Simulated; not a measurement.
# LuSi2Au2, PBE: a self-consistent calculation at fixed positions

Program: an electronic-structure code (development build), plane waves with its own PAW datasets. The cell is a known structure type with other elements put in, at an estimated volume. It was generated, and needn't be a real material.

## Input

Lengths are in Å, energies in eV and positions fractional. Keys for the starting density, mixing and convergence are left out.

```yaml
crystal:
  lattice:
    - [0.0, 4.168415, 0.0]
    - [4.168415, 0.0, 0.0]
    - [2.084208, 2.084208, -4.993011]
  atoms:
    - { symbol: Lu, position: [0.0, 0.0, 0.0] }
    - { symbol: Si, position: [0.39, 0.39, 0.22] }
    - { symbol: Si, position: [0.61, 0.61, 0.78] }
    - { symbol: Au, position: [0.75, 0.25, 0.5] }
    - { symbol: Au, position: [0.25, 0.75, 0.5] }
kpoints:
  mp_grid: { grid: [5, 5, 4], shift: [0.5, 0.5, 0.0] }
magnetization:
  spin_polarized: false
scf:
  occupations: { method: methfessel_paxton, width: 0.0425 }
  lower_state_search: "off"
hamiltonian:
  pseudopotentials: { kind: paw }
  xc: pbe
basis:
  ecutwfc: 420
```

## Result

- Free energy: -42304.8226 eV per cell, -8460.9645 eV per atom (its zero depends on the PAW datasets)
- Energy extrapolated to zero smearing: -42304.8226 eV per cell
- Valence electrons: 71
- k-points at the start of the run: 33
- Spin: not polarised

Electrons near each atom are the smooth valence density's integral over a sphere (radii in Å: Lu 1.40, Si 1.40, Au 1.40). The spheres may overlap, only waves up to 11 Å⁻¹ are summed, and the values aren't ionic charges.

| Atom | Electrons |
|---|---|
| Lu 1 | 22.80 |
| Si 2 | 3.82 |
| Si 3 | 3.82 |
| Au 4 | 18.14 |
| Au 5 | 18.14 |

Long-wave Fourier components of the smooth valence density, as its integral over the cell times exp(-iG·r), in electrons:

| h k l | d, Å | Re | Im |
|---|---|---|---|
| 0 0 1 | 4.993 | -9.21 | 0.00 |
| 0 1 0 | 3.847 | 16.5 | 0.00 |
| 0 1 1 | 3.847 | 16.5 | 0.00 |
| 1 0 0 | 3.847 | 16.5 | 0.00 |
| 1 0 1 | 3.847 | 16.5 | 0.00 |
| 1 1 1 | 2.947 | -4.07 | 0.00 |
| 1 -1 0 | 2.947 | -4.06 | 0.00 |
| 0 1 2 | 2.601 | 16.2 | 0.00 |
| 0 1 -1 | 2.601 | 16.2 | 0.00 |
| 1 0 2 | 2.601 | 16.2 | 0.00 |
| 1 0 -1 | 2.601 | 16.2 | 0.00 |
| 1 1 0 | 2.538 | 35.3 | 0.00 |
| 1 1 2 | 2.538 | 35.3 | 0.00 |
| 1 -1 1 | 2.538 | 35.3 | 0.00 |

This state isn't known to be the ground state.
